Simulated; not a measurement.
# DyBr6LiRb2, PBE: a self-consistent calculation at fixed positions

Program: an electronic-structure code (development build), plane waves with its own PAW datasets. The cell is strained, with displaced atoms. It was generated, and needn't be a real material.

## Input

Lengths are in Å, energies in eV and positions fractional. Keys for the starting density, mixing and convergence are left out.

```yaml
crystal:
  lattice:
    - [-0.001982, 7.663321, 0.007934]
    - [7.661353, -0.001982, -0.00584]
    - [3.83387, 3.824985, -5.491496]
  atoms:
    - { symbol: Dy, position: [0.998412, 0.003816, 0.971771] }
    - { symbol: Br, position: [0.264402, 0.238, 0.509737] }
    - { symbol: Br, position: [0.748368, 0.74749, 0.51288] }
    - { symbol: Li, position: [0.500728, 0.496281, 0.012891] }
    - { symbol: Br, position: [0.253563, 0.224997, 0.997038] }
    - { symbol: Br, position: [0.260774, 0.769168, 0.987996] }
    - { symbol: Br, position: [0.725879, 0.763383, 0.025656] }
    - { symbol: Br, position: [0.733479, 0.23138, 0.038687] }
    - { symbol: Rb, position: [0.732665, 0.23866, 0.507724] }
    - { symbol: Rb, position: [0.237908, 0.73175, 0.520082] }
kpoints:
  mp_grid: { grid: [3, 3, 4], shift: [0.0, 0.0, 0.5] }
magnetization:
  spin_polarized: false
scf:
  occupations: { method: fermi_dirac }
  lower_state_search: "off"
hamiltonian:
  pseudopotentials: { kind: paw }
  xc: pbe
basis:
  ecutwfc: 420
```

## Result

- Free energy: -34056.6548 eV per cell, -3405.6655 eV per atom (its zero depends on the PAW datasets)
- Energy extrapolated to zero smearing: -34056.2233 eV per cell
- Valence electrons: 83
- k-points at the start of the run: 18
- Spin: not polarised

Electrons near each atom are the smooth valence density's integral over a sphere (radii in Å: Dy 1.40, Br 1.40, Li 1.40, Rb 1.40). The spheres may overlap, only waves up to 11 Å⁻¹ are summed, and the values aren't ionic charges.

| Atom | Electrons |
|---|---|
| Dy 1 | 18.03 |
| Br 2 | 6.18 |
| Br 3 | 6.09 |
| Li 4 | 2.48 |
| Br 5 | 6.12 |
| Br 6 | 6.13 |
| Br 7 | 6.19 |
| Br 8 | 6.14 |
| Rb 9 | 7.43 |
| Rb 10 | 7.43 |

Long-wave Fourier components of the smooth valence density, as its integral over the cell times exp(-iG·r), in electrons:

| h k l | d, Å | Re | Im |
|---|---|---|---|
| 1 0 0 | 6.291 | 12.2 | 0.12 |
| 0 1 1 | 6.288 | 16.0 | 2.65 |
| 0 1 0 | 6.279 | 17.8 | -0.41 |
| 1 0 1 | 6.279 | 16.8 | 3.21 |
| 0 0 1 | 5.492 | 16.1 | 3.09 |
| 1 -1 0 | 5.420 | 16.2 | -0.34 |
| 1 1 1 | 5.417 | 16.4 | -0.51 |
| 1 -1 -1 | 3.863 | 18.6 | -1.04 |
| 1 1 0 | 3.857 | 18.7 | 1.06 |
| 1 1 2 | 3.856 | 18.3 | 5.00 |
| 1 -1 1 | 3.853 | 18.9 | 3.41 |
| 2 0 1 | 3.832 | 18.6 | 2.41 |
| 0 2 1 | 3.831 | 19.3 | 3.76 |
| 1 0 -1 | 3.307 | 8.79 | -2.72 |

This state isn't known to be the ground state.
